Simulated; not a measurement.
# Si6Ag4Li6, a composed functional: a self-consistent calculation at fixed positions

Program: an electronic-structure code (development build), plane waves with its own PAW datasets. The cell is a known structure type with other elements put in, at an estimated volume, with no exact symmetry. It was generated, and needn't be a real material.

## Input

Lengths are in Å, energies in eV and positions fractional. Keys for the starting density, mixing and convergence are left out.

```yaml
crystal:
  lattice:
    - [6.12967784, -0.00451246, 0.00178891]
    - [-0.00451246, 6.05639101, 0.03038768]
    - [0.00182066, 0.03093438, 6.13959176]
  atoms:
    - { symbol: Si, position: [0.263909, 0.214212, 0.251696] }
    - { symbol: Si, position: [0.261223, 0.257805, 0.759522] }
    - { symbol: Si, position: [0.756652, 0.819356, 0.714381] }
    - { symbol: Si, position: [0.733051, 0.723654, 0.223149] }
    - { symbol: Ag, position: [0.015378, 0.96853, 0.00385] }
    - { symbol: Ag, position: [0.444736, 0.027884, 0.535675] }
    - { symbol: Ag, position: [0.502086, 0.475651, 0.007119] }
    - { symbol: Ag, position: [0.9892, 0.527975, 0.443305] }
    - { symbol: Li, position: [0.998663, 0.007906, 0.501006] }
    - { symbol: Li, position: [0.485182, 0.992668, 0.020365] }
    - { symbol: Li, position: [0.475045, 0.500623, 0.548475] }
    - { symbol: Li, position: [0.008012, 0.458032, 0.988591] }
    - { symbol: Si, position: [0.220522, 0.738729, 0.258135] }
    - { symbol: Si, position: [0.75096, 0.240172, 0.774205] }
    - { symbol: Li, position: [0.746285, 0.244309, 0.238394] }
    - { symbol: Li, position: [0.315944, 0.734229, 0.766764] }
kpoints:
  mp_grid: { grid: [3, 3, 3], shift: [0.0, 0.5, 0.5] }
magnetization:
  spin_polarized: false
scf:
  occupations: { method: fermi_dirac }
  lower_state_search: "off"
hamiltonian:
  pseudopotentials: { kind: paw }
  xc: { exchange: r2scan, correlation: pbesol }
basis:
  ecutwfc: 500
```

## Result

- Free energy: -35527.1074 eV per cell, -2220.4442 eV per atom (its zero depends on the PAW datasets)
- Energy extrapolated to zero smearing: -35527.0372 eV per cell
- Valence electrons: 118
- k-points at the start of the run: 14
- Spin: not polarised

Electrons near each atom are the smooth valence density's integral over a sphere (radii in Å: Si 1.40, Ag 1.40, Li 1.40). The spheres may overlap, only waves up to 11 Å⁻¹ are summed, and the values aren't ionic charges.

| Atom | Electrons |
|---|---|
| Si 1 | 3.46 |
| Si 2 | 3.54 |
| Si 3 | 3.34 |
| Si 4 | 3.37 |
| Ag 5 | 18.37 |
| Ag 6 | 18.52 |
| Ag 7 | 18.40 |
| Ag 8 | 18.40 |
| Li 9 | 3.09 |
| Li 10 | 3.09 |
| Li 11 | 2.96 |
| Li 12 | 2.99 |
| Si 13 | 3.57 |
| Si 14 | 3.33 |
| Li 15 | 2.86 |
| Li 16 | 3.01 |

Long-wave Fourier components of the smooth valence density, as its integral over the cell times exp(-iG·r), in electrons:

| h k l | d, Å | Re | Im |
|---|---|---|---|
| 0 0 1 | 6.139 | 2.33 | -2.75 |
| 1 0 0 | 6.130 | -0.24 | -6.56 |
| 0 1 0 | 6.056 | 1.04 | -0.16 |
| 1 0 1 | 4.339 | 0.87 | -6.34 |
| 1 0 -1 | 4.337 | -2.25 | 12.4 |
| 0 1 1 | 4.333 | 0.69 | 8.32 |
| 1 -1 0 | 4.311 | 1.65 | -16.3 |
| 1 1 0 | 4.305 | 0.42 | 2.64 |
| 0 1 -1 | 4.290 | -2.63 | -8.64 |
| 1 -1 -1 | 3.539 | 45.9 | 1.63 |
| 1 1 1 | 3.537 | 47.5 | 4.73 |
| 1 -1 1 | 3.517 | 40.9 | 5.82 |
| 1 1 -1 | 3.512 | 46.2 | 1.38 |
| 0 0 2 | 3.070 | 43.5 | -0.49 |

This state isn't known to be the ground state.
